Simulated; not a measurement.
# Nb2Zr2B2, r2SCAN: a self-consistent calculation at fixed positions

Program: an electronic-structure code (development build), plane waves with its own PAW datasets. The cell is a known structure type with other elements put in, at an estimated volume. It was generated, and needn't be a real material.

## Input

Lengths are in Å, energies in eV and positions fractional. Keys for the starting density, mixing and convergence are left out.

```yaml
crystal:
  lattice:
    - [3.57374, 0.0, 0.0]
    - [0.0, 3.57374, 0.0]
    - [0.0, 0.0, 6.975322]
  atoms:
    - { symbol: Nb, position: [0.0, 0.0, 0.0] }
    - { symbol: Nb, position: [0.5, 0.5, 0.0] }
    - { symbol: Zr, position: [0.5, 0.0, 0.64] }
    - { symbol: Zr, position: [0.0, 0.5, 0.36] }
    - { symbol: B, position: [0.5, 0.0, 0.255] }
    - { symbol: B, position: [0.0, 0.5, 0.745] }
kpoints:
  mp_grid: { grid: [5, 5, 3], shift: [0.0, 0.0, 0.0] }
magnetization:
  spin_polarized: false
scf:
  occupations: { method: cold, width: 0.0235 }
  lower_state_search: "off"
hamiltonian:
  pseudopotentials: { kind: paw }
  xc: r2scan
basis:
  ecutwfc: 500
```

## Result

- Free energy: -17832.3838 eV per cell, -2972.0640 eV per atom (its zero depends on the PAW datasets)
- Energy extrapolated to zero smearing: -17832.3838 eV per cell
- Valence electrons: 56
- k-points at the start of the run: 12
- Spin: not polarised

Electrons near each atom are the smooth valence density's integral over a sphere (radii in Å: Nb 1.40, Zr 1.40, B 1.15). The spheres may overlap, only waves up to 11 Å⁻¹ are summed, and the values aren't ionic charges.

| Atom | Electrons |
|---|---|
| Nb 1 | 11.96 |
| Nb 2 | 11.96 |
| Zr 3 | 10.04 |
| Zr 4 | 10.04 |
| B 5 | 2.78 |
| B 6 | 2.78 |

Long-wave Fourier components of the smooth valence density, as its integral over the cell times exp(-iG·r), in electrons:

| h k l | d, Å | Re | Im |
|---|---|---|---|
| 0 0 1 | 6.975 | 9.42 | 0.00 |
| 0 0 2 | 3.488 | 9.87 | 0.00 |
| 0 1 1 | 3.181 | 0.00 | 6.64 |
| 0 1 -1 | 3.181 | 0.00 | -6.64 |
| 1 0 1 | 3.181 | 0.00 | -6.64 |
| 1 0 -1 | 3.181 | 0.00 | 6.64 |
| 1 1 0 | 2.527 | -0.45 | 0.00 |
| 1 -1 0 | 2.527 | -0.45 | 0.00 |
| 0 1 2 | 2.496 | 0.00 | -8.83 |
| 0 1 -2 | 2.496 | 0.00 | 8.83 |
| 1 0 2 | 2.496 | 0.00 | 8.83 |
| 1 0 -2 | 2.496 | 0.00 | -8.83 |
| 1 1 1 | 2.376 | 15.4 | 0.00 |
| 1 1 -1 | 2.376 | 15.4 | 0.00 |

This state isn't known to be the ground state.
